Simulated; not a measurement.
# SnK2Br6, a composed functional: a self-consistent calculation at fixed positions

Program: an electronic-structure code (development build), plane waves with its own PAW datasets. The cell is a slab in vacuum. It was generated, and needn't be a real material.

## Input

Lengths are in Å, energies in eV and positions fractional. Keys for the starting density, mixing and convergence are left out.

```yaml
crystal:
  lattice:
    - [7.264663, 0.0, 0.0]
    - [3.158137, 6.500833, 0.0]
    - [0.0, 0.0, 20.27187871]
  atoms:
    - { symbol: Sn, position: [0.1913, 0.130752, 0.5086588] }
    - { symbol: K, position: [0.463859, 0.464001, 0.57607958] }
    - { symbol: K, position: [0.853922, 0.791006, 0.4349513] }
    - { symbol: Br, position: [0.009258, 0.42643, 0.5705902] }
    - { symbol: Br, position: [0.48444, 0.968229, 0.56941251] }
    - { symbol: Br, position: [0.336318, 0.799678, 0.41930006] }
    - { symbol: Br, position: [0.821454, 0.325424, 0.43696299] }
    - { symbol: Br, position: [0.295086, 0.330611, 0.43355778] }
    - { symbol: Br, position: [0.014708, 0.946703, 0.58069994] }
kpoints:
  mp_grid: { grid: [3, 3, 1], shift: [0.0, 0.0, 0.0] }
magnetization:
  spin_polarized: false
scf:
  occupations: { method: gaussian, width: 0.2754 }
  lower_state_search: "off"
hamiltonian:
  pseudopotentials: { kind: paw }
  xc: { exchange: r2scan, correlation: pbesol }
efield:
  axis: 3
  dipole_correction: true
  amplitude: 0.196
basis:
  ecutwfc: 500
```

## Result

- Free energy: -25944.5461 eV per cell, -2882.7273 eV per atom (its zero depends on the PAW datasets)
- Energy extrapolated to zero smearing: -25944.5461 eV per cell
- Valence electrons: 74
- k-points at the start of the run: 5
- Spin: not polarised

Electrons near each atom are the smooth valence density's integral over a sphere (radii in Å: Sn 1.40, K 1.40, Br 1.40). The spheres may overlap, only waves up to 11 Å⁻¹ are summed, and the values aren't ionic charges.

| Atom | Electrons |
|---|---|
| Sn 1 | 12.44 |
| K 2 | 7.79 |
| K 3 | 7.79 |
| Br 4 | 6.30 |
| Br 5 | 6.30 |
| Br 6 | 6.09 |
| Br 7 | 6.12 |
| Br 8 | 6.21 |
| Br 9 | 6.14 |

Long-wave Fourier components of the smooth valence density, as the integral over the cell of the density times exp(-iG·r), in electrons:

| h k l | d, Å | Re | Im |
|---|---|---|---|
| 0 0 1 | 20.272 | -66.8 | 1.58 |
| 0 0 2 | 10.136 | 47.7 | -2.54 |
| 0 0 3 | 6.757 | -23.3 | 2.55 |
| 1 0 0 | 6.534 | 5.47 | -13.8 |
| 0 1 0 | 6.501 | 5.09 | -7.55 |
| 1 0 1 | 6.219 | -3.62 | 12.2 |
| 1 0 -1 | 6.219 | -7.05 | 13.7 |
| 0 1 1 | 6.190 | -2.74 | 8.27 |
| 0 1 -1 | 6.190 | -7.46 | 7.20 |
| 1 1 0 | 6.142 | -4.84 | -9.04 |
| 1 1 1 | 5.878 | 5.31 | 9.98 |
| 1 1 -1 | 5.878 | 5.11 | 7.76 |
| 1 0 2 | 5.492 | 1.60 | -9.05 |
| 1 0 -2 | 5.492 | 8.35 | -12.6 |

This state isn't known to be the ground state.
